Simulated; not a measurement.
# PrGa2, r2SCAN: a self-consistent calculation at fixed positions

Program: an electronic-structure code (development build), plane waves with its own PAW datasets. The cell is a known structure type with other elements put in, then strained and with its atoms displaced. It was generated, and needn't be a real material.

## Input

Lengths are in Å, energies in eV and positions fractional. Keys for the starting density, mixing and convergence are left out.

```yaml
crystal:
  lattice:
    - [4.159394, 0.065592, -0.00038]
    - [-2.022892, 3.782627, -0.038602]
    - [-0.000366, -0.043117, 4.126408]
  atoms:
    - { symbol: Pr, position: [0.052484, 0.969287, 0.998887] }
    - { symbol: Ga, position: [0.328901, 0.636878, 0.439086] }
    - { symbol: Ga, position: [0.700081, 0.349655, 0.495994] }
kpoints:
  mp_grid: { grid: [5, 5, 4], shift: [0.5, 0.0, 0.5] }
magnetization:
  spin_polarized: false
scf:
  occupations: { method: fermi_dirac }
  lower_state_search: standard
hamiltonian:
  pseudopotentials: { kind: paw }
  xc: r2scan
basis:
  ecutwfc: 500
```

## Result

- Free energy: -14529.7578 eV per cell, -4843.2526 eV per atom (its zero depends on the PAW datasets)
- Energy extrapolated to zero smearing: -14529.5961 eV per cell
- Valence electrons: 39
- k-points at the start of the run: 50
- Spin: not polarised

Electrons near each atom are the smooth valence density's integral over a sphere (radii in Å: Pr 1.40, Ga 1.40). The spheres may overlap, only waves up to 11 Å⁻¹ are summed, and the values aren't ionic charges.

| Atom | Electrons |
|---|---|
| Pr 1 | 10.40 |
| Ga 2 | 12.32 |
| Ga 3 | 12.28 |

Long-wave Fourier components of the smooth valence density, as its integral over the cell times exp(-iG·r), in electrons:

| h k l | d, Å | Re | Im |
|---|---|---|---|
| 0 0 1 | 4.126 | -12.3 | -4.18 |
| 0 1 0 | 3.813 | -5.50 | 0.89 |
| 1 0 0 | 3.699 | -1.19 | -1.61 |
| 1 -1 0 | 3.605 | -3.49 | -2.24 |
| 0 1 -1 | 2.830 | 13.1 | -0.40 |
| 0 1 1 | 2.772 | 17.4 | 4.13 |
| 1 0 -1 | 2.767 | 13.8 | -4.39 |
| 1 0 1 | 2.741 | 8.35 | -1.07 |
| 1 -1 1 | 2.728 | 14.9 | -1.56 |
| 1 -1 -1 | 2.701 | 9.08 | -4.13 |
| 1 1 0 | 2.199 | 17.4 | -1.12 |
| 1 -2 0 | 2.140 | 16.3 | -4.41 |
| 2 -1 0 | 2.079 | 15.5 | -5.18 |
| 0 0 2 | 2.063 | 14.8 | 5.28 |

This state isn't known to be the ground state.
